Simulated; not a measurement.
# Rh8Tm4, a composed functional: a self-consistent calculation at fixed positions

Program: an electronic-structure code (development build), plane waves with its own PAW datasets. The cell is a slab in vacuum. It was generated, and needn't be a real material.

## Input

Lengths are in Å, energies in eV and positions fractional. Keys for the starting density, mixing and convergence are left out.

```yaml
crystal:
  lattice:
    - [5.144244, 0.0, 0.0]
    - [2.508803, 4.437205, 0.0]
    - [0.0, 0.0, 23.7067528]
  atoms:
    - { symbol: Rh, position: [0.685997, 0.669824, 0.36011693] }
    - { symbol: Rh, position: [0.028446, 0.030285, 0.53194216] }
    - { symbol: Rh, position: [0.679086, 0.223405, 0.36153285] }
    - { symbol: Rh, position: [0.041302, 0.532673, 0.53679455] }
    - { symbol: Rh, position: [0.194596, 0.674489, 0.35854763] }
    - { symbol: Rh, position: [0.540468, 0.005453, 0.53500891] }
    - { symbol: Rh, position: [0.856999, 0.862715, 0.44313555] }
    - { symbol: Rh, position: [0.204396, 0.183971, 0.62369686] }
    - { symbol: Tm, position: [0.188997, 0.194912, 0.42687668] }
    - { symbol: Tm, position: [0.542508, 0.524117, 0.60176382] }
    - { symbol: Tm, position: [0.522229, 0.531544, 0.4713926] }
    - { symbol: Tm, position: [0.871429, 0.860199, 0.64145237] }
kpoints:
  mp_grid: { grid: [4, 4, 1], shift: [0.0, 0.0, 0.0] }
magnetization:
  spin_polarized: false
scf:
  occupations: { method: cold, width: 0.2048 }
  lower_state_search: "off"
hamiltonian:
  pseudopotentials: { kind: paw }
  xc: { exchange: pbe, correlation: lyp }
efield:
  axis: 3
  dipole_correction: true
  amplitude: -0.105
basis:
  ecutwfc: 420
```

## Result

- Free energy: -102804.6311 eV per cell, -8567.0526 eV per atom (its zero depends on the PAW datasets)
- Energy extrapolated to zero smearing: -102804.7909 eV per cell
- Valence electrons: 228
- k-points at the start of the run: 10
- Spin: not polarised

Electrons near each atom are the smooth valence density's integral over a sphere (radii in Å: Rh 1.40, Tm 1.40). The spheres may overlap, only waves up to 11 Å⁻¹ are summed, and the values aren't ionic charges.

| Atom | Electrons |
|---|---|
| Rh 1 | 16.46 |
| Rh 2 | 16.63 |
| Rh 3 | 16.50 |
| Rh 4 | 16.62 |
| Rh 5 | 16.39 |
| Rh 6 | 16.62 |
| Rh 7 | 16.62 |
| Rh 8 | 16.36 |
| Tm 9 | 21.09 |
| Tm 10 | 21.11 |
| Tm 11 | 21.17 |
| Tm 12 | 21.05 |

Long-wave Fourier components of the smooth valence density, as its integral over the cell times exp(-iG·r), in electrons:

| h k l | d, Å | Re | Im |
|---|---|---|---|
| 0 0 1 | 23.707 | -185 | -5.00 |
| 0 0 2 | 11.853 | 84.5 | 4.39 |
| 0 0 3 | 7.902 | 10.9 | 1.46 |
| 0 0 4 | 5.927 | -51.4 | -6.29 |
| 0 0 5 | 4.741 | 32.2 | 4.43 |
| 1 0 0 | 4.478 | 2.42 | 10.7 |
| 0 1 0 | 4.437 | -1.18 | 11.4 |
| 1 1 0 | 4.423 | 5.15 | 8.79 |
| 1 0 1 | 4.400 | 0.67 | 1.45 |
| 1 0 -1 | 4.400 | -2.83 | -12.4 |
| 0 1 1 | 4.362 | 1.40 | 3.88 |
| 0 1 -1 | 4.362 | 0.33 | -16.3 |
| 1 1 1 | 4.348 | -4.53 | -10.8 |
| 1 1 -1 | 4.348 | -1.47 | 3.23 |

This state isn't known to be the ground state.
